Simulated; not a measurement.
# CRh2B2Ce, r2SCAN +U with spin-orbit coupling: a self-consistent calculation at fixed positions

Program: an electronic-structure code (development build), plane waves with its own PAW datasets. The cell is strained, with displaced atoms. It was generated, and needn't be a real material.

## Input

Lengths are in Å, energies in eV and positions fractional. Keys for the starting density, mixing and convergence are left out.

```yaml
crystal:
  lattice:
    - [-0.019056, 3.69525, -0.069728]
    - [3.75273, -0.019056, 0.016132]
    - [1.84548, 1.930414, -5.013112]
  atoms:
    - { symbol: C, position: [0.992534, 0.997526, 0.000511] }
    - { symbol: Rh, position: [0.722454, 0.26632, 0.490051], spin: 1, spin_axis: [-0.00516, 0.99981, -0.01887] }
    - { symbol: Rh, position: [0.28701, 0.771085, 0.482517], spin: 1, spin_axis: [-0.00516, 0.99981, -0.01887] }
    - { symbol: B, position: [0.173108, 0.145257, 0.720887] }
    - { symbol: B, position: [0.873594, 0.819885, 0.27886] }
    - { symbol: Ce, position: [0.50173, 0.507763, 0.00637], spin: 1, spin_axis: [-0.00516, 0.99981, -0.01887] }
kpoints:
  mp_grid: { grid: [5, 5, 4], shift: [0.5, 0.0, 0.0] }
magnetization:
  noncollinear: true
  spin_orbit: true
scf:
  occupations: { method: fermi_dirac }
hamiltonian:
  pseudopotentials: { kind: paw_fr }
  xc: r2scan
  hubbard:
    projectors: all-electron-ortho-atomic
    sites: [{ species: Ce, l: f, u: 6.13, j: 0.45 }]
basis:
  ecutwfc: 500
```

## Result

- Free energy: -19958.3560 eV per cell, -3326.3927 eV per atom (its zero depends on the PAW datasets)
- Energy extrapolated to zero smearing: -19958.3277 eV per cell
- Valence electrons: 56
- k-points at the start of the run: 100
- Spin: spinor wavefunctions
- Total spin moment of the cell: about (0.0, 1.0, 0.0) μB

Electrons near each atom are the smooth valence density's integral over a sphere (radii in Å: C 1.06, Rh 1.40, B 1.15, Ce 1.40). The spheres may overlap, only waves up to 11 Å⁻¹ are summed, and the values aren't ionic charges. The spin moments are the program's own, under a smooth weight round each atom that overlaps its neighbours', so an atom can show some of a neighbour's spin and they needn't add up to the total.

| Atom | Electrons | Spin moment (x, y, z), μB |
|---|---|---|
| C 1 | 4.53 | 0.00, 0.00, 0.00 |
| Rh 2 | 17.04 | 0.00, -0.01, 0.00 |
| Rh 3 | 16.94 | 0.00, -0.01, 0.00 |
| B 4 | 3.81 | 0.00, 0.00, 0.00 |
| B 5 | 3.93 | 0.00, 0.00, 0.00 |
| Ce 6 | 9.47 | -0.01, 0.90, -0.02 |

Eigenvalues of the Hubbard occupation matrices (spin and orbital together):

- Ce 6 4f: 0.01 0.01 0.01 0.01 0.01 0.01 0.01 0.01 0.01 0.01 0.01 0.02 0.02 0.99

Long-wave Fourier components of the smooth valence density, as its integral over the cell times exp(-iG·r), in electrons:

| h k l | d, Å | Re | Im |
|---|---|---|---|
| 0 0 1 | 4.984 | -17.7 | -2.80 |
| 0 1 0 | 3.522 | -0.88 | 0.50 |
| 1 0 1 | 3.506 | 3.68 | 0.32 |
| 0 1 1 | 3.502 | -0.16 | 0.82 |
| 1 0 0 | 3.422 | -5.71 | 0.05 |
| 1 -1 0 | 2.645 | -10.7 | -2.10 |
| 1 1 1 | 2.619 | -10.7 | 0.83 |
| 1 0 2 | 2.517 | -5.66 | 0.21 |
| 0 1 -1 | 2.498 | -3.71 | 0.02 |
| 0 0 2 | 2.492 | 20.8 | 2.83 |
| 0 1 2 | 2.477 | -3.24 | 0.22 |
| 1 0 -1 | 2.425 | 1.18 | -0.20 |
| 1 -1 1 | 2.369 | 20.6 | 3.07 |
| 1 1 2 | 2.338 | 20.9 | 0.12 |

This state isn't known to be the ground state. An open f shell has many self-consistent states, and a run often ends in a higher one.
